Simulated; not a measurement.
# Mg4Pt2Si2, a composed functional: a self-consistent calculation at fixed positions

Program: an electronic-structure code (development build), plane waves with its own PAW datasets. The cell matches entry 9007784 of the Crystallography Open Database, at 1.015 times its volume per atom.

## Input

Lengths are in Å, energies in eV and positions fractional. Keys for the starting density, mixing and convergence are left out.

```yaml
crystal:
  lattice:
    - [2.137422, 3.702121, 0.0]
    - [-2.137422, 3.702121, 0.0]
    - [0.0, 0.0, 8.583854]
  atoms:
    - { symbol: Mg, position: [0.33333, 0.33334, 0.5782] }
    - { symbol: Mg, position: [0.66666, 0.66667, 0.0782] }
    - { symbol: Mg, position: [0.33333, 0.33334, 0.9218] }
    - { symbol: Mg, position: [0.66667, 0.66667, 0.4218] }
    - { symbol: Pt, position: [0.33333, 0.33334, 0.25] }
    - { symbol: Pt, position: [0.66666, 0.66667, 0.75] }
    - { symbol: Si, position: [0.0, 0.0, 0.25] }
    - { symbol: Si, position: [0.0, 0.0, 0.75] }
kpoints:
  mp_grid: { grid: [5, 5, 2], shift: [0.0, 0.0, 0.0] }
magnetization:
  spin_polarized: false
scf:
  occupations: { method: fermi_dirac }
  lower_state_search: "off"
hamiltonian:
  pseudopotentials: { kind: paw }
  xc:
    exchange: { pbe: { weight: 1.0, kappa: 0.579, mu: 0.1129 } }
    correlation: lda
basis:
  ecutwfc: 420
```

## Result

- Free energy: -33825.0449 eV per cell, -4228.1306 eV per atom (its zero depends on the PAW datasets)
- Energy extrapolated to zero smearing: -33825.0004 eV per cell
- Valence electrons: 84
- k-points at the start of the run: 10
- Spin: not polarised

Electrons near each atom are the smooth valence density's integral over a sphere (radii in Å: Mg 1.40, Pt 1.40, Si 1.40). The spheres may overlap, only waves up to 11 Å⁻¹ are summed, and the values aren't ionic charges.

| Atom | Electrons |
|---|---|
| Mg 1 | 9.10 |
| Mg 2 | 9.10 |
| Mg 3 | 9.10 |
| Mg 4 | 9.10 |
| Pt 5 | 17.21 |
| Pt 6 | 17.21 |
| Si 7 | 3.51 |
| Si 8 | 3.51 |

Long-wave Fourier components of the smooth valence density, as its integral over the cell times exp(-iG·r), in electrons:

| h k l | d, Å | Re | Im |
|---|---|---|---|
| 0 0 2 | 4.292 | -14.2 | 0.00 |
| 0 1 0 | 3.702 | -24.9 | 0.00 |
| 1 0 0 | 3.702 | -24.9 | 0.00 |
| 1 1 0 | 3.702 | -24.9 | 0.00 |
| 0 1 1 | 3.399 | -8.74 | 0.00 |
| 0 1 -1 | 3.399 | 8.74 | 0.00 |
| 1 0 1 | 3.399 | -8.74 | 0.00 |
| 1 0 -1 | 3.399 | 8.74 | 0.00 |
| 1 1 1 | 3.399 | 8.74 | 0.00 |
| 1 1 -1 | 3.399 | -8.74 | 0.00 |
| 0 1 2 | 2.803 | 0.79 | 0.00 |
| 0 1 -2 | 2.803 | 0.79 | 0.00 |
| 1 0 2 | 2.803 | 0.79 | 0.00 |
| 1 0 -2 | 2.803 | 0.79 | 0.00 |

This state isn't known to be the ground state.
